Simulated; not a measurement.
# Ca2Mg4Bi4, r2SCAN: a self-consistent calculation at fixed positions

Program: an electronic-structure code (development build), plane waves with its own PAW datasets. The cell is strained, with displaced atoms. It was generated, and needn't be a real material.

## Input

Lengths are in Å, energies in eV and positions fractional. Keys for the starting density, mixing and convergence are left out.

```yaml
crystal:
  lattice:
    - [6.839924, 3.996739, 0.076488]
    - [-2.359787, 4.134979, 0.006412]
    - [4.656609, -0.02436, 7.537591]
  atoms:
    - { symbol: Ca, position: [0.074664, 0.907399, 0.925968] }
    - { symbol: Ca, position: [0.515051, 0.495219, 0.941538] }
    - { symbol: Mg, position: [0.3935, 0.27347, 0.623522] }
    - { symbol: Mg, position: [0.853723, 0.748924, 0.577509] }
    - { symbol: Mg, position: [0.119553, 0.218364, 0.396568] }
    - { symbol: Mg, position: [0.67867, 0.581205, 0.36708] }
    - { symbol: Bi, position: [0.045694, 0.587874, 0.2249] }
    - { symbol: Bi, position: [0.588322, 0.140019, 0.226364] }
    - { symbol: Bi, position: [0.450692, 0.967685, 0.747265] }
    - { symbol: Bi, position: [0.945653, 0.454369, 0.770963] }
kpoints:
  mp_grid: { grid: [3, 4, 3], shift: [0.5, 0.5, 0.5] }
magnetization:
  spin_polarized: false
scf:
  occupations: { method: fermi_dirac }
  lower_state_search: "off"
hamiltonian:
  pseudopotentials: { kind: paw }
  xc: r2scan
basis:
  ecutwfc: 500
```

## Result

- Free energy: -60994.2845 eV per cell, -6099.4285 eV per atom (its zero depends on the PAW datasets)
- Energy extrapolated to zero smearing: -60994.2784 eV per cell
- Valence electrons: 120
- k-points at the start of the run: 18
- Spin: not polarised

Electrons near each atom are the smooth valence density's integral over a sphere (radii in Å: Ca 1.40, Mg 1.40, Bi 1.40). The spheres may overlap, only waves up to 11 Å⁻¹ are summed, and the values aren't ionic charges.

| Atom | Electrons |
|---|---|
| Ca 1 | 8.57 |
| Ca 2 | 8.43 |
| Mg 3 | 9.32 |
| Mg 4 | 9.03 |
| Mg 5 | 8.85 |
| Mg 6 | 9.20 |
| Bi 7 | 13.16 |
| Bi 8 | 13.05 |
| Bi 9 | 13.39 |
| Bi 10 | 13.14 |

Long-wave Fourier components of the smooth valence density, as the integral over the cell of the density times exp(-iG·r), in electrons:

| h k l | d, Å | Re | Im |
|---|---|---|---|
| 0 0 1 | 7.502 | -6.59 | 5.48 |
| 1 0 1 | 7.060 | 5.83 | -9.22 |
| 1 0 0 | 6.950 | 1.49 | 4.15 |
| 0 1 0 | 4.541 | -10.2 | -3.81 |
| 0 1 -1 | 4.534 | 4.73 | -1.49 |
| 1 0 2 | 4.266 | 2.64 | 4.39 |
| 1 0 -1 | 4.192 | -7.38 | 0.17 |
| 1 1 0 | 4.099 | -27.4 | 4.25 |
| 1 -1 1 | 4.062 | -9.74 | 1.59 |
| 2 0 1 | 3.960 | -26.1 | 1.68 |
| 0 0 2 | 3.751 | -23.6 | 7.08 |
| 1 1 1 | 3.615 | 31.3 | -2.47 |
| 1 -1 2 | 3.583 | 41.4 | 13.5 |
| 1 1 -1 | 3.579 | 11.1 | 9.52 |

This state isn't known to be the ground state.
